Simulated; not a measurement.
# Br2NC5H3, PBE: a self-consistent calculation at fixed positions

Program: an electronic-structure code (development build), plane waves with its own PAW datasets. The cell is disordered. It was generated, and needn't be a real material.

## Input

Lengths are in Å, energies in eV and positions fractional. Keys for the starting density, mixing and convergence are left out.

```yaml
crystal:
  lattice:
    - [5.771494, 0.449555, 0.411684]
    - [0.844556, 5.362842, -0.355793]
    - [0.18474, 0.385566, 5.206141]
  atoms:
    - { symbol: Br, position: [0.470098, 0.033494, 0.165915] }
    - { symbol: Br, position: [0.944161, 0.019667, 0.368933] }
    - { symbol: "N", position: [0.21402, 0.085898, 0.745464] }
    - { symbol: C, position: [0.53983, 0.282274, 0.674375] }
    - { symbol: C, position: [0.956678, 0.514303, 0.502945] }
    - { symbol: C, position: [0.333654, 0.672813, 0.505542] }
    - { symbol: C, position: [0.829467, 0.33151, 0.947858] }
    - { symbol: H, position: [0.153257, 0.349198, 0.033427] }
    - { symbol: H, position: [0.548379, 0.859072, 0.727252] }
    - { symbol: C, position: [0.321457, 0.634047, 0.972039] }
    - { symbol: H, position: [0.902366, 0.794707, 0.973384] }
kpoints:
  mp_grid: { grid: [3, 4, 4], shift: [0.0, 0.0, 0.5] }
magnetization:
  spin_polarized: false
scf:
  occupations: { method: fermi_dirac }
  lower_state_search: "off"
hamiltonian:
  pseudopotentials: { kind: paw }
  xc: pbe
basis:
  ecutwfc: 420
```

## Result

- Free energy: -7214.1189 eV per cell, -655.8290 eV per atom (its zero depends on the PAW datasets)
- Energy extrapolated to zero smearing: -7213.9914 eV per cell
- Valence electrons: 42
- k-points at the start of the run: 24
- Spin: not polarised

Electrons near each atom are the smooth valence density's integral over a sphere (radii in Å: Br 1.40, N 1.02, C 1.06, H 0.66). The spheres may overlap, only waves up to 11 Å⁻¹ are summed, and the values aren't ionic charges.

| Atom | Electrons |
|---|---|
| Br 1 | 5.81 |
| Br 2 | 5.79 |
| N 3 | 4.14 |
| C 4 | 2.91 |
| C 5 | 2.86 |
| C 6 | 2.91 |
| C 7 | 2.90 |
| H 8 | 0.43 |
| H 9 | 0.40 |
| C 10 | 2.90 |
| H 11 | 0.40 |

Long-wave Fourier components of the smooth valence density, as its integral over the cell times exp(-iG·r), in electrons:

| h k l | d, Å | Re | Im |
|---|---|---|---|
| 1 0 0 | 5.618 | -0.41 | -4.64 |
| 0 1 0 | 5.299 | 5.02 | -3.60 |
| 0 0 1 | 5.191 | -1.21 | 1.51 |
| 1 1 0 | 4.381 | 2.74 | -2.12 |
| 1 0 1 | 4.044 | -0.71 | -1.51 |
| 0 1 -1 | 3.732 | -2.67 | 1.95 |
| 0 1 1 | 3.685 | 2.85 | -5.03 |
| 1 0 -1 | 3.617 | -5.82 | 0.96 |
| 1 -1 0 | 3.482 | -4.30 | -0.61 |
| 1 1 1 | 3.482 | 1.09 | -0.69 |
| 1 1 -1 | 3.228 | -4.25 | -2.14 |
| 1 -1 1 | 3.001 | 1.41 | 2.01 |
| 2 0 0 | 2.809 | 1.93 | 5.63 |
| 1 -1 -1 | 2.793 | -4.97 | -0.85 |

This state isn't known to be the ground state.
